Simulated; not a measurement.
# LaO3Mn, HSE06: a self-consistent calculation at fixed positions

Program: an electronic-structure code (development build), plane waves with its own PAW datasets. The cell matches entry 1542145 of the Crystallography Open Database, at 1.014 times its volume per atom.

## Input

Lengths are in Å, energies in eV and positions fractional. Keys for the starting density, mixing and convergence are left out.

```yaml
crystal:
  lattice:
    - [3.898065, 0.0, 0.0]
    - [0.0, 3.898065, 0.0]
    - [0.0, 0.0, 3.898065]
  atoms:
    - { symbol: La, position: [0.0, 0.0, 0.0] }
    - { symbol: O, position: [0.5, 0.5, 0.0] }
    - { symbol: O, position: [0.0, 0.5, 0.5] }
    - { symbol: O, position: [0.5, 0.0, 0.5] }
    - { symbol: Mn, position: [0.5, 0.5, 0.5], spin: 4.5 }
kpoints:
  mp_grid: { grid: [3, 3, 3], shift: [0, 0, 0] }
magnetization:
  spin_polarized: true
scf:
  occupations: { method: fermi_dirac, width: 0.0419 }
hamiltonian:
  pseudopotentials: { kind: paw }
  xc: hse06
basis:
  ecutwfc: 420
```

## Result

The hybrid ran on the mesh above. Its free energy and density were then corrected to a 5×5×5 mesh, by adding the change that a PBE run showed between the two meshes.

- Free energy: -11860.0387 eV per cell, -2372.0077 eV per atom (its zero depends on the PAW datasets)
- Valence electrons: 44
- k-points at the start of the run: 4
- Spin: collinear
- Total spin moment of the cell: about 4.3 μB

Electrons near each atom are the smooth valence density's integral over a sphere (radii in Å: La 1.40, O 0.95, Mn 1.40). The spheres may overlap, only waves up to 11 Å⁻¹ are summed, and the values aren't ionic charges. The spin moments are the program's own, from other spheres that don't overlap.

| Atom | Electrons | Spin moment, μB |
|---|---|---|
| La 1 | 8.02 | 0.02 |
| O 2 | 5.76 | -0.01 |
| O 3 | 5.76 | -0.01 |
| O 4 | 5.76 | -0.01 |
| Mn 5 | 15.45 | 3.44 |

Long-wave Fourier components of the smooth valence density, as its integral over the cell times exp(-iG·r), in electrons:

| h k l | d, Å | Re | Im |
|---|---|---|---|
| 0 0 1 | 3.898 | -11.1 | 0.00 |
| 0 1 0 | 3.898 | -11.1 | 0.00 |
| 1 0 0 | 3.898 | -11.1 | 0.00 |
| 0 1 1 | 2.756 | 8.82 | 0.00 |
| 0 1 -1 | 2.756 | 8.82 | 0.00 |
| 1 0 1 | 2.756 | 8.82 | 0.00 |
| 1 0 -1 | 2.756 | 8.82 | 0.00 |
| 1 1 0 | 2.756 | 8.82 | 0.00 |
| 1 -1 0 | 2.756 | 8.82 | 0.00 |
| 1 1 1 | 2.251 | 4.37 | 0.00 |
| 1 1 -1 | 2.251 | 4.37 | 0.00 |
| 1 -1 1 | 2.251 | 4.37 | 0.00 |
| 1 -1 -1 | 2.251 | 4.37 | 0.00 |
| 0 0 2 | 1.949 | 17.3 | 0.00 |

This state isn't known to be the ground state.
